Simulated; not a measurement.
# S4Cs2Pd3, r2SCAN with spin-orbit coupling: a self-consistent calculation at fixed positions

Program: an electronic-structure code (development build), plane waves with its own PAW datasets. The cell is strained, with displaced atoms. It was generated, and needn't be a real material.

## Input

Lengths are in Å, energies in eV and positions fractional. Keys for the starting density, mixing and convergence are left out.

```yaml
crystal:
  lattice:
    - [3.201608, -0.023861, 5.353294]
    - [3.211378, -6.989599, 0.026496]
    - [3.144403, -0.010488, -5.317982]
  atoms:
    - { symbol: S, position: [0.537739, 0.210217, 0.198296] }
    - { symbol: S, position: [0.231669, 0.211748, 0.556738] }
    - { symbol: S, position: [0.470625, 0.793106, 0.796561] }
    - { symbol: S, position: [0.755273, 0.800911, 0.417346] }
    - { symbol: Cs, position: [0.163557, 0.675819, 0.173976] }
    - { symbol: Cs, position: [0.824213, 0.321079, 0.8513] }
    - { symbol: Pd, position: [0.486568, 0.999953, 0.46769] }
    - { symbol: Pd, position: [0.989572, 0.014676, 0.496324] }
    - { symbol: Pd, position: [0.521661, 0.010486, 0.028337] }
kpoints:
  mp_grid: { grid: [4, 3, 4], shift: [0.0, 0.0, 0.0] }
magnetization:
  noncollinear: true
  spin_orbit: true
scf:
  occupations: { method: fermi_dirac, width: 0.0394 }
hamiltonian:
  pseudopotentials: { kind: paw_fr }
  xc: r2scan
basis:
  ecutwfc: 500
```

## Result

- Free energy: -35910.1439 eV per cell, -3990.0160 eV per atom (its zero depends on the PAW datasets)
- Energy extrapolated to zero smearing: -35910.1439 eV per cell
- Valence electrons: 96
- k-points at the start of the run: 26
- Spin: spinor wavefunctions, with every site's spin moment under 0.01 μB

Electrons near each atom are the smooth valence density's integral over a sphere (radii in Å: S 1.32, Cs 1.40, Pd 1.40). The spheres may overlap, only waves up to 11 Å⁻¹ are summed, and the values aren't ionic charges.

| Atom | Electrons |
|---|---|
| S 1 | 5.86 |
| S 2 | 5.45 |
| S 3 | 5.38 |
| S 4 | 5.75 |
| Cs 5 | 6.68 |
| Cs 6 | 6.69 |
| Pd 7 | 17.74 |
| Pd 8 | 17.42 |
| Pd 9 | 18.01 |

Long-wave Fourier components of the smooth valence density, as the integral over the cell of the density times exp(-iG·r), in electrons:

| h k l | d, Å | Re | Im |
|---|---|---|---|
| 0 1 0 | 6.972 | 48.6 | -2.78 |
| 1 0 -1 | 5.335 | -12.8 | -1.28 |
| 1 1 0 | 5.119 | -17.2 | 1.66 |
| 1 0 0 | 5.082 | -17.6 | 2.25 |
| 0 1 1 | 5.072 | -15.5 | -6.09 |
| 0 0 1 | 5.045 | -14.5 | -7.22 |
| 1 1 -1 | 4.242 | -20.2 | -1.21 |
| 1 -1 -1 | 4.232 | -20.9 | -5.87 |
| 1 2 0 | 3.564 | -18.0 | 0.24 |
| 0 2 1 | 3.545 | -19.3 | -4.07 |
| 1 -1 0 | 3.526 | -17.4 | 2.28 |
| 0 1 -1 | 3.517 | -18.1 | 5.25 |
| 0 2 0 | 3.486 | 22.4 | -3.60 |
| 1 1 1 | 3.173 | 5.85 | 8.17 |

This state isn't known to be the ground state.
